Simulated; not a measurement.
# F6Rb2Th, LDA: a self-consistent calculation at fixed positions

Program: an electronic-structure code (development build), plane waves with its own PAW datasets. The cell is strained, with displaced atoms. It was generated, and needn't be a real material.

## Input

Lengths are in Å, energies in eV and positions fractional. Keys for the starting density, mixing and convergence are left out.

```yaml
crystal:
  lattice:
    - [3.354338, 6.098357, 0.002402]
    - [-3.185724, 6.001007, -0.038425]
    - [0.022827, -0.011628, 3.784827]
  atoms:
    - { symbol: F, position: [0.192291, 0.784736, 0.538034] }
    - { symbol: F, position: [0.765964, 0.013118, 0.534074] }
    - { symbol: F, position: [0.006501, 0.225001, 0.395088] }
    - { symbol: Rb, position: [0.289047, 0.333238, 0.399943] }
    - { symbol: Rb, position: [0.685228, 0.692552, 0.41866] }
    - { symbol: F, position: [0.623373, 0.34363, 0.010588] }
    - { symbol: F, position: [0.35951, 0.0311, 0.070012] }
    - { symbol: F, position: [0.045941, 0.654285, 0.94515] }
    - { symbol: Th, position: [0.962575, 0.024132, 0.929872] }
kpoints:
  mp_grid: { grid: [3, 3, 5], shift: [0.0, 0.5, 0.0] }
magnetization:
  spin_polarized: false
scf:
  occupations: { method: gaussian, width: 0.0178 }
  lower_state_search: "off"
hamiltonian:
  pseudopotentials: { kind: paw }
  xc: lda
basis:
  ecutwfc: 420
```

## Result

- Free energy: -23989.8064 eV per cell, -2665.5340 eV per atom (its zero depends on the PAW datasets)
- Energy extrapolated to zero smearing: -23989.8064 eV per cell
- Valence electrons: 72
- k-points at the start of the run: 23
- Spin: not polarised

Electrons near each atom are the smooth valence density's integral over a sphere (radii in Å: F 0.96, Rb 1.40, Th 1.40). The spheres may overlap, only waves up to 11 Å⁻¹ are summed, and the values aren't ionic charges.

| Atom | Electrons |
|---|---|
| F 1 | 6.74 |
| F 2 | 6.78 |
| F 3 | 6.73 |
| Rb 4 | 7.62 |
| Rb 5 | 7.49 |
| F 6 | 6.70 |
| F 7 | 6.69 |
| F 8 | 6.71 |
| Th 9 | 8.81 |

Long-wave Fourier components of the smooth valence density, as its integral over the cell times exp(-iG·r), in electrons:

| h k l | d, Å | Re | Im |
|---|---|---|---|
| 1 1 0 | 6.048 | 6.13 | 5.14 |
| 1 0 0 | 5.822 | 10.6 | -0.88 |
| 0 1 0 | 5.683 | 10.3 | -2.77 |
| 0 0 1 | 3.785 | -3.30 | -5.36 |
| 2 1 0 | 3.477 | 6.15 | 8.04 |
| 1 2 0 | 3.388 | -0.76 | -4.16 |
| 1 -1 0 | 3.269 | 1.46 | -3.04 |
| 1 1 -1 | 3.217 | 10.5 | -5.75 |
| 1 1 1 | 3.199 | -5.69 | 9.16 |
| 1 0 1 | 3.185 | -5.06 | 3.23 |
| 0 1 -1 | 3.170 | 5.61 | -4.51 |
| 1 0 -1 | 3.162 | -0.89 | -4.89 |
| 0 1 1 | 3.130 | -8.42 | -1.26 |
| 2 2 0 | 3.024 | 0.67 | 7.34 |

This state isn't known to be the ground state.
